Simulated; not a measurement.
# Li3GdBi2, a composed functional: a self-consistent calculation at fixed positions

Program: an electronic-structure code (development build), plane waves with its own PAW datasets. The cell is strained, with displaced atoms. It was generated, and needn't be a real material.

## Input

Lengths are in Å, energies in eV and positions fractional. Keys for the starting density, mixing and convergence are left out.

```yaml
crystal:
  lattice:
    - [4.855883, -0.113674, -0.190746]
    - [-2.526386, 3.962969, 0.024109]
    - [-0.30263, -0.130555, 7.094071]
  atoms:
    - { symbol: Li, position: [0.32968, 0.746399, 0.64028] }
    - { symbol: Li, position: [0.728919, 0.339609, 0.351613] }
    - { symbol: Li, position: [0.001719, 0.980108, 0.480853] }
    - { symbol: Gd, position: [0.997626, 0.970233, 0.022023] }
    - { symbol: Bi, position: [0.392338, 0.716929, 0.250189] }
    - { symbol: Bi, position: [0.671253, 0.36762, 0.777987] }
kpoints:
  mp_grid: { grid: [5, 5, 3], shift: [0.5, 0.0, 0.5] }
magnetization:
  spin_polarized: false
scf:
  occupations: { method: fermi_dirac }
  lower_state_search: "off"
hamiltonian:
  pseudopotentials: { kind: paw }
  xc: { exchange: slater, correlation: none }
basis:
  ecutwfc: 420
```

## Result

- Free energy: -33237.0249 eV per cell, -5539.5042 eV per atom (its zero depends on the PAW datasets)
- Energy extrapolated to zero smearing: -33236.5809 eV per cell
- Valence electrons: 57
- k-points at the start of the run: 38
- Spin: not polarised

Electrons near each atom are the smooth valence density's integral over a sphere (radii in Å: Li 1.40, Gd 1.40, Bi 1.40). The spheres may overlap, only waves up to 11 Å⁻¹ are summed, and the values aren't ionic charges.

| Atom | Electrons |
|---|---|
| Li 1 | 2.80 |
| Li 2 | 2.85 |
| Li 3 | 2.60 |
| Gd 4 | 15.85 |
| Bi 5 | 13.05 |
| Bi 6 | 13.01 |

Long-wave Fourier components of the smooth valence density, as its integral over the cell times exp(-iG·r), in electrons:

| h k l | d, Å | Re | Im |
|---|---|---|---|
| 0 0 1 | 7.073 | 12.2 | -2.78 |
| 1 -1 0 | 4.209 | 3.22 | -3.42 |
| 1 0 0 | 4.021 | 0.75 | 3.05 |
| 0 1 0 | 3.901 | 4.48 | 5.38 |
| 1 -1 -1 | 3.701 | -3.96 | -2.49 |
| 1 0 -1 | 3.638 | 21.2 | 1.09 |
| 1 -1 1 | 3.538 | 26.0 | -3.96 |
| 0 0 2 | 3.536 | -5.65 | 0.42 |
| 0 1 -1 | 3.474 | -3.97 | 5.68 |
| 1 0 1 | 3.369 | -0.86 | 1.94 |
| 0 1 1 | 3.360 | 21.3 | -4.54 |
| 1 0 -2 | 2.782 | 25.5 | 1.32 |
| 1 -1 -2 | 2.778 | 13.3 | 1.08 |
| 0 1 -2 | 2.673 | 11.3 | 4.68 |

This state isn't known to be the ground state.
